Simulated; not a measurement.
# H8Li2B2, a composed functional: a self-consistent calculation at fixed positions

Program: an electronic-structure code (development build), plane waves with its own PAW datasets. The cell is strained, with displaced atoms. It was generated, and needn't be a real material.

## Input

Lengths are in Å, energies in eV and positions fractional. Keys for the starting density, mixing and convergence are left out.

```yaml
crystal:
  lattice:
    - [-6.462493, -7.3e-05, -0.020145]
    - [0.008235, -2.736338, 2.702092]
    - [0.008295, 2.65304, 2.618556]
  atoms:
    - { symbol: H, position: [0.743353, 0.19925, 0.776965] }
    - { symbol: H, position: [0.261627, 0.781833, 0.16501] }
    - { symbol: Li, position: [0.001396, 0.016785, 0.981875] }
    - { symbol: Li, position: [0.482896, 0.004437, 0.978219] }
    - { symbol: B, position: [0.750509, 0.047948, 0.500981] }
    - { symbol: B, position: [0.230006, 0.491838, 0.039583] }
    - { symbol: H, position: [0.885176, 0.832268, 0.440979] }
    - { symbol: H, position: [0.11144, 0.465919, 0.805191] }
    - { symbol: H, position: [0.597289, 0.799344, 0.469134] }
    - { symbol: H, position: [0.414442, 0.47344, 0.831606] }
    - { symbol: H, position: [0.746435, 0.264894, 0.290336] }
    - { symbol: H, position: [0.235964, 0.251886, 0.257057] }
kpoints:
  mp_grid: { grid: [3, 5, 5], shift: [0.0, 0.0, 0.0] }
magnetization:
  spin_polarized: false
scf:
  occupations: { method: fermi_dirac }
  lower_state_search: "off"
hamiltonian:
  pseudopotentials: { kind: paw }
  xc: { exchange: { rpbe: 0.34, slater: 0.66 }, correlation: lyp }
basis:
  ecutwfc: 420
```

## Result

- Free energy: -826.3773 eV per cell, -68.8648 eV per atom (its zero depends on the PAW datasets)
- Energy extrapolated to zero smearing: -826.3773 eV per cell
- Valence electrons: 20
- k-points at the start of the run: 38
- Spin: not polarised

Electrons near each atom are the smooth valence density's integral over a sphere (radii in Å: H 0.66, Li 1.40, B 1.15). The spheres may overlap, only waves up to 11 Å⁻¹ are summed, and the values aren't ionic charges.

| Atom | Electrons |
|---|---|
| H 1 | 0.80 |
| H 2 | 0.78 |
| Li 3 | 2.81 |
| Li 4 | 2.81 |
| B 5 | 3.59 |
| B 6 | 3.48 |
| H 7 | 0.76 |
| H 8 | 0.80 |
| H 9 | 0.67 |
| H 10 | 0.66 |
| H 11 | 0.81 |
| H 12 | 0.76 |

Long-wave Fourier components of the smooth valence density, as its integral over the cell times exp(-iG·r), in electrons:

| h k l | d, Å | Re | Im |
|---|---|---|---|
| 1 0 0 | 6.462 | 0.13 | -0.17 |
| 0 1 0 | 3.845 | 3.46 | -1.43 |
| 0 0 1 | 3.727 | 3.44 | -0.42 |
| 1 -1 0 | 3.311 | -0.91 | 4.67 |
| 1 1 0 | 3.298 | 0.81 | 3.98 |
| 1 0 -1 | 3.235 | 0.84 | -4.82 |
| 2 0 0 | 3.231 | -1.46 | -0.15 |
| 1 0 1 | 3.223 | -0.59 | -5.24 |
| 0 1 -1 | 2.694 | -0.16 | -0.33 |
| 0 1 1 | 2.659 | 0.70 | -1.15 |
| 1 1 -1 | 2.486 | 0.97 | -0.35 |
| 1 -1 1 | 2.486 | -1.12 | -0.35 |
| 2 -1 0 | 2.479 | 3.12 | -0.68 |
| 2 1 0 | 2.469 | 2.56 | 2.22 |

This state isn't known to be the ground state.
